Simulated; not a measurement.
# Mg4La4IrBaO3, PBE: a self-consistent calculation at fixed positions

Program: an electronic-structure code (development build), plane waves with its own PAW datasets. The cell is a stack of two films. It was generated, and needn't be a real material.

## Input

Lengths are in Å, energies in eV and positions fractional. Keys for the starting density, mixing and convergence are left out.

```yaml
crystal:
  lattice:
    - [4.112737, 0.011886, 0.011074]
    - [-0.011886, -4.09699, 0.010433]
    - [0.05513, -0.051938, 20.304664]
  atoms:
    - { symbol: Mg, position: [0.013322, 0.618088, 0.035176] }
    - { symbol: Mg, position: [0.947826, 0.642266, 0.233219] }
    - { symbol: Mg, position: [0.970749, 0.672233, 0.411756] }
    - { symbol: Mg, position: [0.984824, 0.640934, 0.63188] }
    - { symbol: La, position: [0.460334, 0.12403, 0.15361] }
    - { symbol: La, position: [0.471319, 0.131512, 0.330311] }
    - { symbol: La, position: [0.435222, 0.055801, 0.534845] }
    - { symbol: La, position: [0.4956, 0.137721, 0.720979] }
    - { symbol: Ir, position: [0.886861, 0.877271, 0.826824] }
    - { symbol: Ba, position: [0.380741, 0.347461, 0.941444] }
    - { symbol: O, position: [0.823608, 0.363309, 0.83819] }
    - { symbol: O, position: [0.399757, 0.924306, 0.834862] }
    - { symbol: O, position: [0.876952, 0.868483, 0.938597] }
kpoints:
  mp_grid: { grid: [5, 5, 1], shift: [0.0, 0.0, 0.5] }
magnetization:
  spin_polarized: false
scf:
  occupations: { method: fermi_dirac }
  lower_state_search: "off"
hamiltonian:
  pseudopotentials: { kind: paw }
  xc: pbe
basis:
  ecutwfc: 420
```

## Result

- Free energy: -52282.2236 eV per cell, -4021.7095 eV per atom (its zero depends on the PAW datasets)
- Energy extrapolated to zero smearing: -52282.0264 eV per cell
- Valence electrons: 129
- k-points at the start of the run: 13
- Spin: not polarised

Electrons near each atom are the smooth valence density's integral over a sphere (radii in Å: Mg 1.40, La 1.40, Ir 1.40, Ba 1.40, O 0.95). The spheres may overlap, only waves up to 11 Å⁻¹ are summed, and the values aren't ionic charges.

| Atom | Electrons |
|---|---|
| Mg 1 | 8.91 |
| Mg 2 | 8.93 |
| Mg 3 | 8.87 |
| Mg 4 | 8.92 |
| La 5 | 8.19 |
| La 6 | 8.21 |
| La 7 | 8.15 |
| La 8 | 8.20 |
| Ir 9 | 15.96 |
| Ba 10 | 7.41 |
| O 11 | 5.61 |
| O 12 | 5.65 |
| O 13 | 5.53 |

Long-wave Fourier components of the smooth valence density, as its integral over the cell times exp(-iG·r), in electrons:

| h k l | d, Å | Re | Im |
|---|---|---|---|
| 0 0 1 | 20.304 | 12.7 | 15.6 |
| 0 0 2 | 10.152 | -10.2 | 18.1 |
| 0 0 3 | 6.768 | -10.3 | 6.93 |
| 0 0 4 | 5.076 | -9.21 | -7.22 |
| 1 0 0 | 4.113 | 15.5 | 8.79 |
| 0 1 0 | 4.097 | 8.93 | 16.3 |
| 0 0 5 | 4.061 | 18.5 | -12.5 |
| 1 0 1 | 4.035 | -1.73 | 6.51 |
| 1 0 -1 | 4.027 | 13.1 | 2.53 |
| 0 1 1 | 4.020 | -2.30 | 12.7 |
| 0 1 -1 | 4.012 | 1.87 | -10.9 |
| 1 0 2 | 3.819 | -6.11 | -3.55 |
| 0 1 2 | 3.806 | -13.4 | 12.3 |
| 1 0 -2 | 3.805 | 13.5 | -13.0 |

This state isn't known to be the ground state.
